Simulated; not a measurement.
# Ge8O16, PBEsol +U: a self-consistent calculation at fixed positions

Program: an electronic-structure code (development build), plane waves with its own PAW datasets. The cell is a crystal's, with a point defect. It was generated, and needn't be a real material.

## Input

Lengths are in Å, energies in eV and positions fractional. Keys for the starting density, mixing and convergence are left out.

```yaml
crystal:
  lattice:
    - [4.42420158, 4.42420158, 0.0]
    - [-4.42420158, 4.42420158, 0.0]
    - [0.0, 0.0, 5.83994609]
  atoms:
    - { symbol: Ge, position: [0.0, 0.010216345, 0.013031052] }
    - { symbol: Ge, position: [0.0, 0.010216345, 0.486968948] }
    - { symbol: Ge, position: [0.5, 0.5, 0.0] }
    - { symbol: Ge, position: [0.5, 0.5, 0.5] }
    - { symbol: Ge, position: [0.5, 0.0, 0.25] }
    - { symbol: Ge, position: [0.5, 0.0, 0.75] }
    - { symbol: Ge, position: [0.0, 0.5, 0.25] }
    - { symbol: Ge, position: [0.0, 0.484115708, 0.75] }
    - { symbol: O, position: [0.304, 0.0, 0.0] }
    - { symbol: O, position: [0.304, 0.0, 0.5] }
    - { symbol: O, position: [0.804, 0.5, 0.0] }
    - { symbol: O, position: [0.804, 0.5, 0.5] }
    - { symbol: O, position: [0.696, 0.0, 0.0] }
    - { symbol: O, position: [0.696, 0.0, 0.5] }
    - { symbol: O, position: [0.196, 0.5, 0.0] }
    - { symbol: O, position: [0.196, 0.5, 0.5] }
    - { symbol: O, position: [0.5, 0.696, 0.25] }
    - { symbol: O, position: [0.5, 0.696, 0.75] }
    - { symbol: O, position: [0.0, 0.196, 0.25] }
    - { symbol: O, position: [0.0, 0.196, 0.75] }
    - { symbol: O, position: [0.5, 0.304, 0.25] }
    - { symbol: O, position: [0.5, 0.304, 0.75] }
    - { symbol: O, position: [0.0, 0.804, 0.25] }
    - { symbol: O, position: [0.0, 0.804, 0.75], spin: 1.0 }
kpoints:
  mp_grid: { grid: [3, 3, 3], shift: [0.0, 0.0, 0.5] }
magnetization:
  spin_polarized: true
scf:
  occupations: { method: gaussian, width: 0.032 }
hamiltonian:
  pseudopotentials: { kind: paw }
  xc: pbesol
  hubbard:
    projectors: all-electron-ortho-atomic
    sites: [{ species: O, l: p, u_eff: 6.27 }]
basis:
  ecutwfc: 420
total_charge: 1
```

## Result

- Free energy: -42972.3334 eV per cell, -1790.5139 eV per atom (its zero depends on the PAW datasets)
- Energy extrapolated to zero smearing: -42972.3334 eV per cell
- Valence electrons: 207
- k-points at the start of the run: 8
- Spin: collinear

Electrons near each atom are the smooth valence density's integral over a sphere (radii in Å: Ge 1.40, O 0.95). The spheres may overlap, only waves up to 11 Å⁻¹ are summed, and the values aren't ionic charges. The spin moments are the program's own, from other spheres that don't overlap.

| Atom | Electrons | Spin moment, μB |
|---|---|---|
| Ge 1 | 14.25 | 0.00 |
| Ge 2 | 14.25 | 0.00 |
| Ge 3 | 14.18 | 0.00 |
| Ge 4 | 14.18 | 0.00 |
| Ge 5 | 14.17 | 0.00 |
| Ge 6 | 14.18 | 0.00 |
| Ge 7 | 14.17 | 0.00 |
| Ge 8 | 14.25 | 0.00 |
| O 9 | 5.84 | 0.01 |
| O 10 | 5.84 | 0.01 |
| O 11 | 5.83 | 0.01 |
| O 12 | 5.83 | 0.01 |
| O 13 | 5.84 | 0.01 |
| O 14 | 5.84 | 0.01 |
| O 15 | 5.83 | 0.01 |
| O 16 | 5.83 | 0.01 |
| O 17 | 5.84 | 0.00 |
| O 18 | 5.84 | 0.00 |
| O 19 | 5.92 | 0.00 |
| O 20 | 5.87 | 0.00 |
| O 21 | 5.84 | 0.00 |
| O 22 | 5.84 | 0.00 |
| O 23 | 5.85 | -0.01 |
| O 24 | 5.52 | 0.82 |

Long-wave Fourier components of the smooth valence density, as its integral over the cell times exp(-iG·r), in electrons:

| h k l | d, Å | Re | Im |
|---|---|---|---|
| 0 1 0 | 6.257 | -0.11 | -2.96 |
| 1 0 0 | 6.257 | -0.28 | 0.00 |
| 0 0 1 | 5.840 | 0.00 | -2.21 |
| 1 1 0 | 4.424 | -0.07 | -2.73 |
| 1 -1 0 | 4.424 | -0.07 | 2.73 |
| 0 1 1 | 4.269 | 1.29 | -1.85 |
| 0 1 -1 | 4.269 | -1.29 | 1.85 |
| 1 0 1 | 4.269 | 0.00 | -2.05 |
| 1 0 -1 | 4.269 | 0.00 | 2.05 |
| 1 1 1 | 3.526 | 1.16 | -1.72 |
| 1 1 -1 | 3.526 | -1.16 | 1.72 |
| 1 -1 1 | 3.526 | -1.16 | -1.72 |
| 1 -1 -1 | 3.526 | 1.16 | 1.72 |
| 0 2 0 | 3.128 | 84.6 | -0.76 |

This state isn't known to be the ground state.
